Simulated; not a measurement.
# Ga4Ni2Y2, HSE06: a self-consistent calculation at fixed positions

Program: an electronic-structure code (development build), plane waves with its own PAW datasets. The cell is strained, with displaced atoms. It was generated, and needn't be a real material.

## Input

Lengths are in Å, energies in eV and positions fractional. Keys for the starting density, mixing and convergence are left out.

```yaml
crystal:
  lattice:
    - [4.222324, -0.010237, -0.016825]
    - [2.123614, -4.903399, -0.059442]
    - [0.026963, -0.067227, -6.633912]
  atoms:
    - { symbol: Ga, position: [0.338648, 0.257205, 0.933765] }
    - { symbol: Ga, position: [0.591464, 0.741017, 0.452593] }
    - { symbol: Ga, position: [0.63783, 0.684654, 0.061386] }
    - { symbol: Ga, position: [0.343357, 0.276715, 0.499018] }
    - { symbol: Ni, position: [0.795877, 0.367353, 0.75712] }
    - { symbol: Ni, position: [0.185813, 0.634781, 0.255016] }
    - { symbol: "Y", position: [0.064238, 0.878613, 0.732871] }
    - { symbol: "Y", position: [0.921274, 0.118773, 0.277416] }
kpoints:
  mp_grid: { grid: [3, 2, 2], shift: [0, 0, 0] }
magnetization:
  spin_polarized: false
scf:
  occupations: { method: cold, width: 0.0157 }
hamiltonian:
  pseudopotentials: { kind: paw }
  xc: hse06
basis:
  ecutwfc: 420
```

## Result

The hybrid ran on the mesh above. Its free energy and density were then corrected to a 5×4×3 mesh, by adding the change that a PBE run showed between the two meshes.

- Free energy: -34515.0537 eV per cell, -4314.3817 eV per atom (its zero depends on the PAW datasets)
- Valence electrons: 110
- k-points at the start of the run: 8
- Spin: not polarised

Electrons near each atom are the smooth valence density's integral over a sphere (radii in Å: Ga 1.40, Ni 1.38, Y 1.40). The spheres may overlap, only waves up to 11 Å⁻¹ are summed, and the values aren't ionic charges.

| Atom | Electrons |
|---|---|
| Ga 1 | 12.04 |
| Ga 2 | 12.29 |
| Ga 3 | 12.14 |
| Ga 4 | 12.27 |
| Ni 5 | 17.88 |
| Ni 6 | 18.04 |
| Y 7 | 8.99 |
| Y 8 | 9.10 |

Long-wave Fourier components of the smooth valence density, as its integral over the cell times exp(-iG·r), in electrons:

| h k l | d, Å | Re | Im |
|---|---|---|---|
| 0 0 1 | 6.633 | -3.72 | -3.17 |
| 0 1 0 | 4.897 | -17.3 | -0.55 |
| 0 1 1 | 3.979 | 20.7 | 0.46 |
| 0 1 -1 | 3.902 | -27.6 | -2.24 |
| 1 1 0 | 3.884 | 1.74 | -3.91 |
| 1 0 0 | 3.870 | -3.98 | -2.73 |
| 1 1 1 | 3.375 | 13.0 | -1.60 |
| 1 0 -1 | 3.344 | 15.7 | 1.77 |
| 1 0 1 | 3.342 | -13.3 | 4.57 |
| 1 1 -1 | 3.329 | -15.0 | -3.50 |
| 0 0 2 | 3.316 | -8.96 | 8.87 |
| 0 1 2 | 2.772 | 15.6 | -0.86 |
| 0 1 -2 | 2.720 | -2.88 | -2.69 |
| 1 2 0 | 2.589 | 7.11 | 6.76 |

This state isn't known to be the ground state.
